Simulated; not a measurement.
# Ir2Ti2O6, PBE +U: a self-consistent calculation at fixed positions

Program: an electronic-structure code (development build), plane waves with its own PAW datasets. The cell is a known structure type with other elements put in, at an estimated volume. It was generated, and needn't be a real material.

## Input

Lengths are in Å, energies in eV and positions fractional. Keys for the starting density, mixing and convergence are left out.

```yaml
crystal:
  lattice:
    - [2.51861143, 4.36236221, 0.0]
    - [-2.51861143, 4.36236221, 0.0]
    - [-2.51861143, 1.45411772, 4.61661912]
  atoms:
    - { symbol: Ir, position: [0.35986, 0.28028, 0.07958], spin: 1.0 }
    - { symbol: Ir, position: [0.64014, 0.71972, 0.92042], spin: -1.0 }
    - { symbol: Ti, position: [0.1459, 0.7082, 0.4377], spin: 1.0 }
    - { symbol: Ti, position: [0.8541, 0.2918, 0.5623], spin: -1.0 }
    - { symbol: O, position: [0.5649, 0.21076, 0.73725] }
    - { symbol: O, position: [0.22434, 0.82765, 0.73725] }
    - { symbol: O, position: [0.94801, 0.48709, 0.73725] }
    - { symbol: O, position: [0.4351, 0.78924, 0.26275] }
    - { symbol: O, position: [0.77566, 0.17235, 0.26275] }
    - { symbol: O, position: [0.05199, 0.51291, 0.26275] }
kpoints:
  mp_grid: { grid: [4, 5, 4], shift: [0.0, 0.5, 0.0] }
magnetization:
  spin_polarized: true
scf:
  occupations: { method: methfessel_paxton, width: 0.0933 }
hamiltonian:
  pseudopotentials: { kind: paw }
  xc: pbe
  hubbard:
    projectors: all-electron-ortho-atomic
    sites: [{ species: Ti, l: d, u_eff: 4.36 }]
basis:
  ecutwfc: 420
```

## Result

- Free energy: -32266.1265 eV per cell, -3226.6126 eV per atom (its zero depends on the PAW datasets)
- Energy extrapolated to zero smearing: -32266.1265 eV per cell
- Valence electrons: 94
- k-points at the start of the run: 42
- Spin: collinear
- Total spin moment of the cell: about 0.0 μB

Electrons near each atom are the smooth valence density's integral over a sphere (radii in Å: Ir 1.40, Ti 1.40, O 0.95). The spheres may overlap, only waves up to 11 Å⁻¹ are summed, and the values aren't ionic charges. The spin moments are the program's own, from other spheres that don't overlap.

| Atom | Electrons | Spin moment, μB |
|---|---|---|
| Ir 1 | 16.23 | 0.02 |
| Ir 2 | 16.23 | -0.02 |
| Ti 3 | 12.28 | 0.52 |
| Ti 4 | 12.28 | -0.52 |
| O 5 | 5.84 | 0.00 |
| O 6 | 5.83 | 0.02 |
| O 7 | 5.83 | 0.01 |
| O 8 | 5.83 | -0.01 |
| O 9 | 5.83 | -0.02 |
| O 10 | 5.84 | 0.00 |

Long-wave Fourier components of the smooth valence density, as its integral over the cell times exp(-iG·r), in electrons:

| h k l | d, Å | Re | Im |
|---|---|---|---|
| 0 0 1 | 4.617 | 3.37 | 0.00 |
| 1 0 0 | 4.161 | -3.25 | -0.03 |
| 0 1 1 | 4.161 | -3.27 | 0.03 |
| 1 1 0 | 4.161 | -3.27 | -0.01 |
| 1 0 -1 | 3.691 | -11.5 | -0.05 |
| 1 1 1 | 3.691 | -11.5 | -0.04 |
| 0 1 0 | 3.691 | -11.5 | 0.01 |
| 1 0 1 | 2.712 | -26.0 | 0.06 |
| 1 1 -1 | 2.712 | -25.9 | 0.02 |
| 0 1 2 | 2.712 | -26.1 | -0.04 |
| 1 -1 -1 | 2.519 | 17.6 | -0.01 |
| 2 1 0 | 2.519 | 17.6 | 0.00 |
| 1 2 1 | 2.519 | 17.5 | 0.00 |
| 0 1 -1 | 2.338 | 1.92 | -0.06 |

This state isn't known to be the ground state.
